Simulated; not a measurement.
# Ge2Se2Sc2, r2SCAN: a self-consistent calculation at fixed positions

Program: an electronic-structure code (development build), plane waves with its own PAW datasets. The cell is a known structure type with other elements put in, then strained and with its atoms displaced. It was generated, and needn't be a real material.

## Input

Lengths are in Å, energies in eV and positions fractional. Keys for the starting density, mixing and convergence are left out.

```yaml
crystal:
  lattice:
    - [3.92919, 0.052093, 0.086122]
    - [0.052093, 3.960844, -0.054015]
    - [0.178414, -0.111899, 7.978624]
  atoms:
    - { symbol: Ge, position: [0.990003, 0.948451, 0.975059] }
    - { symbol: Ge, position: [0.496298, 0.520041, 0.011041] }
    - { symbol: Se, position: [0.472833, 0.995316, 0.623509] }
    - { symbol: Se, position: [0.977349, 0.515403, 0.376296] }
    - { symbol: Sc, position: [0.498482, 0.9492, 0.26438] }
    - { symbol: Sc, position: [0.019652, 0.538145, 0.72077] }
kpoints:
  mp_grid: { grid: [5, 5, 3], shift: [0.0, 0.0, 0.5] }
magnetization:
  spin_polarized: false
scf:
  occupations: { method: gaussian, width: 0.0607 }
  lower_state_search: "off"
hamiltonian:
  pseudopotentials: { kind: paw }
  xc: r2scan
basis:
  ecutwfc: 500
```

## Result

- Free energy: -23849.0925 eV per cell, -3974.8487 eV per atom (its zero depends on the PAW datasets)
- Energy extrapolated to zero smearing: -23849.0885 eV per cell
- Valence electrons: 82
- k-points at the start of the run: 38
- Spin: not polarised

Electrons near each atom are the smooth valence density's integral over a sphere (radii in Å: Ge 1.40, Se 1.40, Sc 1.40). The spheres may overlap, only waves up to 11 Å⁻¹ are summed, and the values aren't ionic charges.

| Atom | Electrons |
|---|---|
| Ge 1 | 12.98 |
| Ge 2 | 12.97 |
| Se 3 | 15.10 |
| Se 4 | 15.09 |
| Sc 5 | 9.47 |
| Sc 6 | 9.54 |

Long-wave Fourier components of the smooth valence density, as its integral over the cell times exp(-iG·r), in electrons:

| h k l | d, Å | Re | Im |
|---|---|---|---|
| 0 0 1 | 7.970 | 1.89 | 1.00 |
| 0 0 2 | 3.985 | 7.30 | 0.51 |
| 0 1 0 | 3.959 | -0.63 | 10.9 |
| 1 0 0 | 3.925 | 0.00 | -0.94 |
| 0 1 -1 | 3.586 | -0.66 | -2.56 |
| 1 0 1 | 3.586 | 2.55 | 0.63 |
| 0 1 1 | 3.506 | 0.73 | 8.73 |
| 1 0 -1 | 3.460 | -4.09 | 1.13 |
| 1 0 2 | 2.861 | -3.87 | 23.0 |
| 0 1 -2 | 2.849 | 0.42 | 14.7 |
| 1 1 0 | 2.826 | -14.0 | 0.21 |
| 0 1 2 | 2.769 | -2.15 | -12.9 |
| 1 -1 0 | 2.750 | -13.5 | -3.79 |
| 1 0 -2 | 2.736 | 3.60 | -20.3 |

This state isn't known to be the ground state.
